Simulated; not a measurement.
# AgO6CrBa2, PBE: a self-consistent calculation at fixed positions

Program: an electronic-structure code (development build), plane waves with its own PAW datasets. The cell is a known structure type with other elements put in, then strained and with its atoms displaced. It was generated, and needn't be a real material.

## Input

Lengths are in Å, energies in eV and positions fractional. Keys for the starting density, mixing and convergence are left out.

```yaml
crystal:
  lattice:
    - [-0.060584, 4.036572, 4.100259]
    - [4.126465, -0.044423, 4.084098]
    - [4.081139, 3.975085, 0.000903]
  atoms:
    - { symbol: Ag, position: [0.031915, 0.978937, 0.008611] }
    - { symbol: O, position: [0.735509, 0.317381, 0.226708] }
    - { symbol: O, position: [0.27746, 0.696667, 0.267966] }
    - { symbol: O, position: [0.270488, 0.755736, 0.714871] }
    - { symbol: O, position: [0.740854, 0.270585, 0.729746] }
    - { symbol: O, position: [0.304559, 0.237231, 0.710003] }
    - { symbol: O, position: [0.727786, 0.742895, 0.273862] }
    - { symbol: Cr, position: [0.518409, 0.47901, 0.471812] }
    - { symbol: Ba, position: [0.25159, 0.231664, 0.266292] }
    - { symbol: Ba, position: [0.778472, 0.705448, 0.762442] }
kpoints:
  mp_grid: { grid: [4, 4, 4], shift: [0.5, 0.5, 0.5] }
magnetization:
  spin_polarized: false
scf:
  occupations: { method: fermi_dirac }
  lower_state_search: "off"
hamiltonian:
  pseudopotentials: { kind: paw }
  xc: pbe
basis:
  ecutwfc: 420
```

## Result

- Free energy: -26274.3092 eV per cell, -2627.4309 eV per atom (its zero depends on the PAW datasets)
- Energy extrapolated to zero smearing: -26274.2479 eV per cell
- Valence electrons: 89
- k-points at the start of the run: 32
- Spin: not polarised

Electrons near each atom are the smooth valence density's integral over a sphere (radii in Å: Ag 1.40, O 0.95, Cr 1.40, Ba 1.40). The spheres may overlap, only waves up to 11 Å⁻¹ are summed, and the values aren't ionic charges.

| Atom | Electrons |
|---|---|
| Ag 1 | 18.21 |
| O 2 | 5.72 |
| O 3 | 5.69 |
| O 4 | 5.57 |
| O 5 | 5.57 |
| O 6 | 5.63 |
| O 7 | 5.58 |
| Cr 8 | 15.12 |
| Ba 9 | 7.40 |
| Ba 10 | 7.42 |

Long-wave Fourier components of the smooth valence density, as its integral over the cell times exp(-iG·r), in electrons:

| h k l | d, Å | Re | Im |
|---|---|---|---|
| 1 0 0 | 4.769 | 0.14 | -1.58 |
| 0 1 0 | 4.744 | -1.00 | 0.69 |
| 1 1 1 | 4.676 | 2.98 | -3.85 |
| 0 0 1 | 4.674 | 0.48 | -2.90 |
| 0 1 1 | 4.133 | 24.7 | 6.04 |
| 1 1 0 | 4.092 | 25.1 | -3.63 |
| 1 0 1 | 4.027 | 25.1 | 0.54 |
| 1 -1 0 | 2.922 | 18.5 | -9.93 |
| 1 0 -1 | 2.913 | 19.6 | -2.01 |
| 1 2 1 | 2.902 | 18.7 | 7.45 |
| 2 1 1 | 2.876 | 18.3 | -3.61 |
| 0 1 -1 | 2.864 | 18.0 | -0.71 |
| 1 1 2 | 2.848 | 17.7 | -0.39 |
| 1 -1 -1 | 2.506 | -0.14 | 1.67 |

This state isn't known to be the ground state.
